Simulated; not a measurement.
# Te4AuAl2, LDA: a self-consistent calculation at fixed positions

Program: an electronic-structure code (development build), plane waves with its own PAW datasets. The cell is a known structure type with other elements put in, then strained and with its atoms displaced. It was generated, and needn't be a real material.

## Input

Lengths are in Å, energies in eV and positions fractional. Keys for the starting density, mixing and convergence are left out.

```yaml
crystal:
  lattice:
    - [-0.101528, 6.140263, -0.024833]
    - [5.819332, -0.101528, -0.109222]
    - [2.969832, 3.044588, -5.773408]
  atoms:
    - { symbol: Te, position: [0.40027, 0.407004, 0.732013] }
    - { symbol: Te, position: [0.654148, 0.168888, 0.198116] }
    - { symbol: Te, position: [0.858896, 0.856643, 0.7585] }
    - { symbol: Te, position: [0.109416, 0.606225, 0.228649] }
    - { symbol: Au, position: [0.081602, 0.97498, 0.974073] }
    - { symbol: Al, position: [0.71287, 0.287579, 0.519438] }
    - { symbol: Al, position: [0.495504, 0.562315, 0.973959] }
kpoints:
  mp_grid: { grid: [4, 4, 3], shift: [0.0, 0.0, 0.5] }
magnetization:
  spin_polarized: false
scf:
  occupations: { method: gaussian, width: 0.0561 }
  lower_state_search: "off"
hamiltonian:
  pseudopotentials: { kind: paw }
  xc: lda
basis:
  ecutwfc: 420
```

## Result

- Free energy: -41197.3289 eV per cell, -5885.3327 eV per atom (its zero depends on the PAW datasets)
- Energy extrapolated to zero smearing: -41197.3262 eV per cell
- Valence electrons: 89
- k-points at the start of the run: 26
- Spin: not polarised

Electrons near each atom are the smooth valence density's integral over a sphere (radii in Å: Te 1.40, Au 1.40, Al 1.40). The spheres may overlap, only waves up to 11 Å⁻¹ are summed, and the values aren't ionic charges.

| Atom | Electrons |
|---|---|
| Te 1 | 14.48 |
| Te 2 | 14.10 |
| Te 3 | 14.35 |
| Te 4 | 14.68 |
| Au 5 | 18.26 |
| Al 6 | 2.43 |
| Al 7 | 2.67 |

Long-wave Fourier components of the smooth valence density, as its integral over the cell times exp(-iG·r), in electrons:

| h k l | d, Å | Re | Im |
|---|---|---|---|
| 0 0 1 | 5.703 | 21.5 | 3.87 |
| 1 0 1 | 5.426 | 13.7 | -9.07 |
| 1 0 0 | 5.383 | 12.3 | -1.26 |
| 0 1 1 | 5.262 | 10.6 | 7.12 |
| 0 1 0 | 5.101 | 7.19 | 1.28 |
| 1 -1 0 | 4.295 | 11.6 | -9.82 |
| 1 1 1 | 4.150 | 13.9 | 0.51 |
| 1 -1 -1 | 3.467 | 5.84 | -50.8 |
| 1 1 2 | 3.411 | 21.1 | -40.8 |
| 1 -1 1 | 3.395 | 6.34 | 34.8 |
| 1 1 0 | 3.303 | 16.9 | 33.8 |
| 1 0 2 | 3.246 | 11.4 | -0.55 |
| 0 1 2 | 3.240 | 10.0 | 5.58 |
| 1 0 -1 | 3.219 | 10.2 | -1.24 |

This state isn't known to be the ground state.
